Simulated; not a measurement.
# CoSiCu2Se4, LDA: a self-consistent calculation at fixed positions

Program: an electronic-structure code (development build), plane waves with its own PAW datasets. The cell is disordered. It was generated, and needn't be a real material.

## Input

Lengths are in Å, energies in eV and positions fractional. Keys for the starting density, mixing and convergence are left out.

```yaml
crystal:
  lattice:
    - [5.302746, -1.201043, -0.200406]
    - [1.345702, 6.251863, -0.46898]
    - [-0.871734, 0.831009, 5.176143]
  atoms:
    - { symbol: Co, position: [0.710719, 0.957572, 0.865991] }
    - { symbol: Si, position: [0.344463, 0.088852, 0.340217] }
    - { symbol: Cu, position: [0.532195, 0.522216, 0.721604] }
    - { symbol: Cu, position: [0.020759, 0.724788, 0.583005] }
    - { symbol: Se, position: [0.1224, 0.441655, 0.081662] }
    - { symbol: Se, position: [0.105624, 0.161165, 0.70627] }
    - { symbol: Se, position: [0.730223, 0.345109, 0.311597] }
    - { symbol: Se, position: [0.496965, 0.727103, 0.216319] }
kpoints:
  mp_grid: { grid: [4, 3, 4], shift: [0.0, 0.5, 0.0] }
magnetization:
  spin_polarized: false
scf:
  occupations: { method: fermi_dirac }
  lower_state_search: "off"
hamiltonian:
  pseudopotentials: { kind: paw }
  xc: lda
basis:
  ecutwfc: 420
```

## Result

- Free energy: -40308.0317 eV per cell, -5038.5040 eV per atom (its zero depends on the PAW datasets)
- Energy extrapolated to zero smearing: -40307.8673 eV per cell
- Valence electrons: 123
- k-points at the start of the run: 26
- Spin: not polarised

Electrons near each atom are the smooth valence density's integral over a sphere (radii in Å: Co 1.39, Si 1.40, Cu 1.40, Se 1.40). The spheres may overlap, only waves up to 11 Å⁻¹ are summed, and the values aren't ionic charges.

| Atom | Electrons |
|---|---|
| Co 1 | 15.91 |
| Si 2 | 2.89 |
| Cu 3 | 18.02 |
| Cu 4 | 17.99 |
| Se 5 | 14.80 |
| Se 6 | 14.78 |
| Se 7 | 14.81 |
| Se 8 | 14.80 |

Long-wave Fourier components of the smooth valence density, as its integral over the cell times exp(-iG·r), in electrons:

| h k l | d, Å | Re | Im |
|---|---|---|---|
| 0 1 0 | 6.405 | -18.7 | 7.53 |
| 1 0 0 | 5.295 | 0.36 | 9.19 |
| 0 0 1 | 5.166 | -3.25 | 15.0 |
| 1 0 -1 | 4.214 | -10.6 | -9.00 |
| 0 1 1 | 4.115 | 0.28 | 6.83 |
| 1 1 0 | 4.087 | 6.42 | -3.57 |
| 1 -1 0 | 4.075 | 10.4 | 15.8 |
| 0 1 -1 | 3.933 | 6.73 | -18.0 |
| 1 -1 -1 | 3.579 | -5.16 | 3.23 |
| 1 1 -1 | 3.465 | -4.02 | -0.38 |
| 1 0 1 | 3.334 | -8.48 | 9.12 |
| 0 2 0 | 3.203 | 0.27 | 1.49 |
| 1 1 1 | 2.996 | -30.8 | 4.58 |
| 1 -1 1 | 2.920 | 0.64 | 63.2 |

This state isn't known to be the ground state.
